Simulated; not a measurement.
# F10Ag2B2, a composed functional: a self-consistent calculation at fixed positions

Program: an electronic-structure code (development build), plane waves with its own PAW datasets. The cell is a known structure type with other elements put in, at an estimated volume, with no exact symmetry. It was generated, and needn't be a real material.

## Input

Lengths are in Å, energies in eV and positions fractional. Keys for the starting density, mixing and convergence are left out.

```yaml
crystal:
  lattice:
    - [6.4434538, -0.01657193, -0.0184221]
    - [-0.01657193, 6.59715808, 0.06954568]
    - [-0.01103049, 0.04164296, 4.0468463]
  atoms:
    - { symbol: F, position: [0.355176, 0.593326, 0.277148] }
    - { symbol: F, position: [0.902593, 0.344873, 0.166454] }
    - { symbol: F, position: [0.180622, 0.905212, 0.194205] }
    - { symbol: F, position: [0.587259, 0.203496, 0.222821] }
    - { symbol: F, position: [0.685619, 0.400995, 0.8383] }
    - { symbol: F, position: [0.084068, 0.677468, 0.772433] }
    - { symbol: F, position: [0.823354, 0.081074, 0.781856] }
    - { symbol: F, position: [0.418609, 0.800978, 0.797411] }
    - { symbol: F, position: [0.256876, 0.247154, 0.719967] }
    - { symbol: F, position: [0.766938, 0.765052, 0.297037] }
    - { symbol: Ag, position: [0.253732, 0.252532, 0.21633] }
    - { symbol: Ag, position: [0.765777, 0.770357, 0.792925] }
    - { symbol: B, position: [0.260316, 0.745413, 0.984347] }
    - { symbol: B, position: [0.759047, 0.259569, 0.028088] }
kpoints:
  mp_grid: { grid: [3, 3, 5], shift: [0.5, 0.0, 0.0] }
magnetization:
  spin_polarized: false
scf:
  occupations: { method: fermi_dirac }
  lower_state_search: "off"
hamiltonian:
  pseudopotentials: { kind: paw }
  xc: { exchange: r2scan, correlation: pbesol }
basis:
  ecutwfc: 500
```

## Result

- Free energy: -23652.8407 eV per cell, -1689.4886 eV per atom (its zero depends on the PAW datasets)
- Energy extrapolated to zero smearing: -23652.7894 eV per cell
- Valence electrons: 114
- k-points at the start of the run: 23
- Spin: not polarised

Electrons near each atom are the smooth valence density's integral over a sphere (radii in Å: F 0.96, Ag 1.40, B 1.15). The spheres may overlap, only waves up to 11 Å⁻¹ are summed, and the values aren't ionic charges.

| Atom | Electrons |
|---|---|
| F 1 | 6.73 |
| F 2 | 7.02 |
| F 3 | 6.83 |
| F 4 | 6.89 |
| F 5 | 6.98 |
| F 6 | 6.82 |
| F 7 | 6.79 |
| F 8 | 6.92 |
| F 9 | 6.72 |
| F 10 | 6.72 |
| Ag 11 | 17.92 |
| Ag 12 | 18.03 |
| B 13 | 5.04 |
| B 14 | 7.10 |

Long-wave Fourier components of the smooth valence density, as its integral over the cell times exp(-iG·r), in electrons:

| h k l | d, Å | Re | Im |
|---|---|---|---|
| 0 1 0 | 6.596 | 0.13 | 0.51 |
| 1 0 0 | 6.443 | 0.41 | 1.38 |
| 1 -1 0 | 4.621 | 17.4 | -1.03 |
| 1 1 0 | 4.598 | -14.0 | 4.26 |
| 0 0 1 | 4.046 | 19.4 | -0.20 |
| 0 1 1 | 3.481 | -23.7 | 0.43 |
| 1 0 -1 | 3.435 | 24.1 | 0.46 |
| 1 0 1 | 3.418 | -20.7 | 7.46 |
| 0 1 -1 | 3.417 | 23.4 | -5.76 |
| 0 2 0 | 3.298 | -45.7 | 6.45 |
| 2 0 0 | 3.222 | -41.6 | 6.87 |
| 1 -1 -1 | 3.072 | -1.70 | -2.59 |
| 1 1 1 | 3.054 | 0.82 | -5.56 |
| 1 1 -1 | 3.022 | 6.17 | -3.50 |

This state isn't known to be the ground state.
